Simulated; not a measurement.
# Ca2Cl2Te2, PBE: a self-consistent calculation at fixed positions

Program: an electronic-structure code (development build), plane waves with its own PAW datasets. The cell is a known structure type with other elements put in, then strained and with its atoms displaced. It was generated, and needn't be a real material.

## Input

Lengths are in Å, energies in eV and positions fractional. Keys for the starting density, mixing and convergence are left out.

```yaml
crystal:
  lattice:
    - [4.364578, 0.090348, -0.053951]
    - [0.090348, 4.259875, -0.042049]
    - [-0.094463, -0.073624, 7.71072]
  atoms:
    - { symbol: Ca, position: [0.264921, 0.259878, 0.192728] }
    - { symbol: Ca, position: [0.739423, 0.736004, 0.807941] }
    - { symbol: Cl, position: [0.217512, 0.215848, 0.627393] }
    - { symbol: Cl, position: [0.776261, 0.764219, 0.357806] }
    - { symbol: Te, position: [0.75778, 0.258966, 2.4e-05] }
    - { symbol: Te, position: [0.264563, 0.769884, 0.986944] }
kpoints:
  mp_grid: { grid: [4, 4, 3], shift: [0.0, 0.0, 0.5] }
magnetization:
  spin_polarized: false
scf:
  occupations: { method: cold, width: 0.2745 }
  lower_state_search: "off"
hamiltonian:
  pseudopotentials: { kind: paw }
  xc: pbe
basis:
  ecutwfc: 420
```

## Result

- Free energy: -19754.8375 eV per cell, -3292.4729 eV per atom (its zero depends on the PAW datasets)
- Energy extrapolated to zero smearing: -19754.8236 eV per cell
- Valence electrons: 66
- k-points at the start of the run: 26
- Spin: not polarised

Electrons near each atom are the smooth valence density's integral over a sphere (radii in Å: Ca 1.40, Cl 1.28, Te 1.40). The spheres may overlap, only waves up to 11 Å⁻¹ are summed, and the values aren't ionic charges.

| Atom | Electrons |
|---|---|
| Ca 1 | 8.85 |
| Ca 2 | 8.98 |
| Cl 3 | 6.17 |
| Cl 4 | 6.18 |
| Te 5 | 14.54 |
| Te 6 | 14.53 |

Long-wave Fourier components of the smooth valence density, as its integral over the cell times exp(-iG·r), in electrons:

| h k l | d, Å | Re | Im |
|---|---|---|---|
| 0 0 1 | 7.708 | 26.8 | 0.79 |
| 1 0 0 | 4.361 | 0.23 | 0.11 |
| 0 1 0 | 4.256 | 1.29 | 0.03 |
| 0 0 2 | 3.854 | 11.3 | 1.79 |
| 1 0 -1 | 3.835 | 2.62 | 0.26 |
| 1 0 1 | 3.757 | -6.60 | 0.58 |
| 0 1 -1 | 3.756 | 5.86 | -0.14 |
| 0 1 1 | 3.697 | -6.92 | 0.52 |
| 1 1 0 | 3.111 | 0.75 | -3.69 |
| 1 -1 0 | 2.985 | -0.72 | -0.98 |
| 1 0 -2 | 2.923 | 12.7 | -0.26 |
| 1 1 -1 | 2.916 | 15.0 | -3.60 |
| 0 1 -2 | 2.884 | 16.5 | -0.40 |
| 1 1 1 | 2.855 | 21.3 | -1.44 |

This state isn't known to be the ground state.
